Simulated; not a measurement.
# Eu2, PBE: a self-consistent calculation at fixed positions

Program: an electronic-structure code (development build), plane waves with its own PAW datasets. The cell matches entry 9008534 of the Crystallography Open Database, at 1.018 times its volume per atom.

## Input

Lengths are in Å, energies in eV and positions fractional. Keys for the starting density, mixing and convergence are left out.

```yaml
crystal:
  lattice:
    - [-2.28887429, 2.28887429, 2.28887429]
    - [4.57774858, -4.57774858, 4.57774858]
    - [2.28887429, 2.28887429, -2.28887429]
  atoms:
    - { symbol: Eu, position: [0.0, 0.0, 0.0] }
    - { symbol: Eu, position: [0.0, 0.5, 0.0] }
kpoints:
  mp_grid: { grid: [6, 3, 6], shift: [0.5, 0.5, 0.5] }
magnetization:
  spin_polarized: true
scf:
  occupations: { method: fermi_dirac }
hamiltonian:
  pseudopotentials: { kind: paw }
  xc: pbe
basis:
  ecutwfc: 420
```

## Result

- Free energy: -17532.9286 eV per cell, -8766.4643 eV per atom (its zero depends on the PAW datasets)
- Energy extrapolated to zero smearing: -17532.8482 eV per cell
- Valence electrons: 34
- k-points at the start of the run: 54 (the crystal's symmetry wasn't imposed)
- Spin: collinear
- Total spin moment of the cell: about 14.7 μB

Electrons near each atom are the smooth valence density's integral over a sphere (radii in Å: Eu 1.40). The spheres may overlap, only waves up to 11 Å⁻¹ are summed, and the values aren't ionic charges. The spin moments are the program's own, from other spheres that don't overlap.

| Atom | Electrons | Spin moment, μB |
|---|---|---|
| Eu 1 | 14.74 | 7.08 |
| Eu 2 | 14.74 | 7.08 |

Long-wave Fourier components of the smooth valence density, as its integral over the cell times exp(-iG·r), in electrons:

| h k l | d, Å | Re | Im |
|---|---|---|---|
| 0 0 1 | 3.237 | 20.6 | 0.00 |
| 0 2 0 | 3.237 | 20.6 | 0.00 |
| 0 2 -1 | 3.237 | 20.6 | 0.00 |
| 1 0 0 | 3.237 | 20.6 | 0.00 |
| 1 0 -1 | 3.237 | 20.6 | 0.00 |
| 1 -2 0 | 3.237 | 20.6 | 0.00 |
| 1 2 -1 | 2.289 | 14.9 | 0.00 |
| 1 -2 1 | 2.289 | 14.9 | 0.00 |
| 1 -2 -1 | 2.289 | 14.9 | 0.00 |
| 0 2 1 | 1.869 | 10.8 | 0.00 |
| 0 2 -2 | 1.869 | 10.8 | 0.00 |
| 0 4 -1 | 1.869 | 10.8 | 0.00 |
| 1 0 1 | 1.869 | 10.8 | 0.00 |
| 1 0 -2 | 1.869 | 10.8 | 0.00 |

This state isn't known to be the ground state.
